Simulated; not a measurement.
# Cs2B2O6, a composed functional: a self-consistent calculation at fixed positions

Program: an electronic-structure code (development build), plane waves with its own PAW datasets. The cell is a known structure type with other elements put in, at an estimated volume. It was generated, and needn't be a real material.

## Input

Lengths are in Å, energies in eV and positions fractional. Keys for the starting density, mixing and convergence are left out.

```yaml
crystal:
  lattice:
    - [5.881491, 0.0, 0.0]
    - [0.0, 5.182201, 0.0]
    - [0.0, 0.0, 5.015944]
  atoms:
    - { symbol: Cs, position: [0.0, 0.5, 0.59] }
    - { symbol: Cs, position: [0.5, 0.0, 0.41] }
    - { symbol: B, position: [0.0, 0.0, 0.0] }
    - { symbol: B, position: [0.5, 0.5, 0.0] }
    - { symbol: O, position: [0.18, 0.0, 0.88] }
    - { symbol: O, position: [0.82, 0.0, 0.88] }
    - { symbol: O, position: [0.68, 0.5, 0.12] }
    - { symbol: O, position: [0.32, 0.5, 0.12] }
    - { symbol: O, position: [0.0, 0.0, 0.24] }
    - { symbol: O, position: [0.5, 0.5, 0.76] }
kpoints:
  mp_grid: { grid: [2, 2, 2], shift: [0, 0, 0] }
magnetization:
  spin_polarized: false
scf:
  occupations: { method: fermi_dirac }
hamiltonian:
  pseudopotentials: { kind: paw }
  xc:
    exchange: pbe
    correlation: pbe
    exx: [{ coeff: 0.38, omega: 0.713 }, { coeff: 0.101 }]
basis:
  ecutwfc: 420
```

## Result

The hybrid ran on the mesh above. Its free energy and density were then corrected to a 3×4×4 mesh, by adding the change that a PBE run showed between the two meshes.

- Free energy: -15062.2471 eV per cell, -1506.2247 eV per atom (its zero depends on the PAW datasets)
- Valence electrons: 60
- k-points at the start of the run: 8
- Spin: not polarised

Electrons near each atom are the smooth valence density's integral over a sphere (radii in Å: Cs 1.40, B 1.15, O 0.95). The spheres may overlap, only waves up to 11 Å⁻¹ are summed, and the values aren't ionic charges.

| Atom | Electrons |
|---|---|
| Cs 1 | 6.72 |
| Cs 2 | 6.72 |
| B 3 | 7.85 |
| B 4 | 7.85 |
| O 5 | 5.84 |
| O 6 | 5.84 |
| O 7 | 5.84 |
| O 8 | 5.84 |
| O 9 | 5.87 |
| O 10 | 5.87 |

Long-wave Fourier components of the smooth valence density, as its integral over the cell times exp(-iG·r), in electrons:

| h k l | d, Å | Re | Im |
|---|---|---|---|
| 0 0 1 | 5.016 | 10.9 | 0.00 |
| 1 1 0 | 3.888 | 13.1 | 0.00 |
| 1 -1 0 | 3.888 | 13.1 | 0.00 |
| 1 0 1 | 3.817 | 0.00 | 0.48 |
| 1 0 -1 | 3.817 | 0.00 | -0.48 |
| 0 1 1 | 3.604 | 0.00 | -0.68 |
| 0 1 -1 | 3.604 | 0.00 | 0.68 |
| 1 1 1 | 3.073 | 14.1 | 0.00 |
| 1 1 -1 | 3.073 | 14.1 | 0.00 |
| 1 -1 1 | 3.073 | 14.1 | 0.00 |
| 1 -1 -1 | 3.073 | 14.1 | 0.00 |
| 2 0 0 | 2.941 | 5.79 | 0.00 |
| 0 2 0 | 2.591 | 29.9 | 0.00 |
| 2 0 1 | 2.537 | -8.29 | 0.00 |

This state isn't known to be the ground state.
